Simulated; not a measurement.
# CsHgF3, B3LYP: a self-consistent calculation at fixed positions

Program: an electronic-structure code (development build), plane waves with its own PAW datasets. The cell is strained, with displaced atoms. It was generated, and needn't be a real material.

## Input

Lengths are in Å, energies in eV and positions fractional. Keys for the starting density, mixing and convergence are left out.

```yaml
crystal:
  lattice:
    - [4.442687, -0.008225, 0.004929]
    - [-0.008225, 4.460442, 0.00089]
    - [0.004929, 0.00089, 4.437359]
  atoms:
    - { symbol: Cs, position: [0.007018, 0.992593, 0.989604] }
    - { symbol: Hg, position: [0.427993, 0.490736, 0.494967] }
    - { symbol: F, position: [0.060012, 0.482599, 0.377194] }
    - { symbol: F, position: [0.515165, 0.999121, 0.457737] }
    - { symbol: F, position: [0.55813, 0.49874, 0.992699] }
kpoints:
  mp_grid: { grid: [3, 3, 3], shift: [0, 0, 0] }
magnetization:
  spin_polarized: false
scf:
  occupations: { method: fermi_dirac }
hamiltonian:
  pseudopotentials: { kind: paw }
  xc: b3lyp
basis:
  ecutwfc: 420
```

## Result

The hybrid ran on the mesh above. Its free energy and density were then corrected to a 4×4×4 mesh, by adding the change that a BLYP run showed between the two meshes.

- Free energy: -21946.8943 eV per cell, -4389.3789 eV per atom (its zero depends on the PAW datasets)
- Valence electrons: 50
- k-points at the start of the run: 14
- Spin: not polarised

Electrons near each atom are the smooth valence density's integral over a sphere (radii in Å: Cs 1.40, Hg 1.40, F 0.96). The spheres may overlap, only waves up to 11 Å⁻¹ are summed, and the values aren't ionic charges.

| Atom | Electrons |
|---|---|
| Cs 1 | 6.72 |
| Hg 2 | 19.17 |
| F 3 | 6.97 |
| F 4 | 6.73 |
| F 5 | 6.72 |

Long-wave Fourier components of the smooth valence density, as the integral over the cell of the density times exp(-iG·r), in electrons:

| h k l | d, Å | Re | Im |
|---|---|---|---|
| 0 1 0 | 4.460 | -16.7 | -1.37 |
| 1 0 0 | 4.443 | -15.4 | -6.53 |
| 0 0 1 | 4.437 | -14.8 | -5.95 |
| 1 -1 0 | 3.154 | 9.89 | 5.83 |
| 0 1 1 | 3.146 | 8.58 | 4.05 |
| 0 1 -1 | 3.145 | 9.48 | -1.51 |
| 1 0 1 | 3.143 | 9.79 | 6.65 |
| 1 1 0 | 3.142 | 8.78 | 6.34 |
| 1 0 -1 | 3.136 | 12.8 | 10.3 |
| 1 -1 1 | 2.572 | 6.68 | -3.91 |
| 1 -1 -1 | 2.569 | 2.75 | -12.8 |
| 1 1 1 | 2.566 | 6.83 | -3.68 |
| 1 1 -1 | 2.562 | 4.32 | -13.2 |
| 0 2 0 | 2.230 | 23.6 | 2.27 |

This state isn't known to be the ground state.
